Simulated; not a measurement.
# Li2Be2B2O6, PBE: a self-consistent calculation at fixed positions

Program: an electronic-structure code (development build), plane waves with its own PAW datasets. The cell is a slab in vacuum. It was generated, and needn't be a real material.

## Input

Lengths are in Å, energies in eV and positions fractional. Keys for the starting density, mixing and convergence are left out.

```yaml
crystal:
  lattice:
    - [4.630783, 0.0, 0.0]
    - [2.298247, 4.090677, 0.0]
    - [0.0, 0.0, 20.73147385]
  atoms:
    - { symbol: Li, position: [0.894085, 0.364104, 0.5435604] }
    - { symbol: Li, position: [0.331135, 0.982509, 0.45887732] }
    - { symbol: Be, position: [0.549341, 0.027848, 0.58999538] }
    - { symbol: Be, position: [0.677168, 0.324285, 0.41000462] }
    - { symbol: B, position: [0.244627, 0.6778, 0.57009657] }
    - { symbol: B, position: [0.981828, 0.679928, 0.42894342] }
    - { symbol: O, position: [0.284937, 0.941134, 0.55657144] }
    - { symbol: O, position: [0.941046, 0.415112, 0.44583913] }
    - { symbol: O, position: [0.498142, 0.373583, 0.56809209] }
    - { symbol: O, position: [0.730486, 0.982771, 0.43214384] }
    - { symbol: O, position: [0.297709, 0.63198, 0.41235545] }
    - { symbol: O, position: [0.914792, 0.728444, 0.58922545] }
kpoints:
  mp_grid: { grid: [5, 5, 1], shift: [0.0, 0.5, 0.0] }
magnetization:
  spin_polarized: false
scf:
  occupations: { method: fermi_dirac }
  lower_state_search: "off"
hamiltonian:
  pseudopotentials: { kind: paw }
  xc: pbe
efield:
  axis: 3
  dipole_correction: true
  amplitude: -0.099
basis:
  ecutwfc: 420
```

## Result

- Free energy: -4324.8100 eV per cell, -360.4008 eV per atom (its zero depends on the PAW datasets)
- Energy extrapolated to zero smearing: -4324.8100 eV per cell
- Valence electrons: 52
- k-points at the start of the run: 13
- Spin: not polarised

Electrons near each atom are the smooth valence density's integral over a sphere (radii in Å: Li 1.40, Be 1.31, B 1.15, O 0.95). The spheres may overlap, only waves up to 11 Å⁻¹ are summed, and the values aren't ionic charges.

| Atom | Electrons |
|---|---|
| Li 1 | 3.66 |
| Li 2 | 3.57 |
| Be 3 | 3.95 |
| Be 4 | 3.72 |
| B 5 | 5.18 |
| B 6 | 5.36 |
| O 7 | 5.96 |
| O 8 | 5.92 |
| O 9 | 5.98 |
| O 10 | 5.99 |
| O 11 | 5.88 |
| O 12 | 5.84 |

Long-wave Fourier components of the smooth valence density, as its integral over the cell times exp(-iG·r), in electrons:

| h k l | d, Å | Re | Im |
|---|---|---|---|
| 0 0 1 | 20.732 | -46.5 | 0.19 |
| 0 0 2 | 10.366 | 31.9 | -0.27 |
| 0 0 3 | 6.910 | -12.5 | 0.19 |
| 0 0 4 | 5.183 | -6.32 | 0.02 |
| 0 0 5 | 4.146 | 20.2 | -0.29 |
| 0 1 0 | 4.091 | -2.65 | 5.96 |
| 1 0 0 | 4.037 | 2.07 | -1.46 |
| 1 1 0 | 4.023 | 1.18 | 4.39 |
| 0 1 1 | 4.013 | 1.85 | -4.12 |
| 0 1 -1 | 4.013 | 2.36 | -5.30 |
| 1 0 1 | 3.963 | -1.29 | 0.57 |
| 1 0 -1 | 3.963 | -2.43 | 2.11 |
| 1 1 1 | 3.949 | -0.73 | -3.44 |
| 1 1 -1 | 3.949 | -0.96 | -2.56 |

This state isn't known to be the ground state.
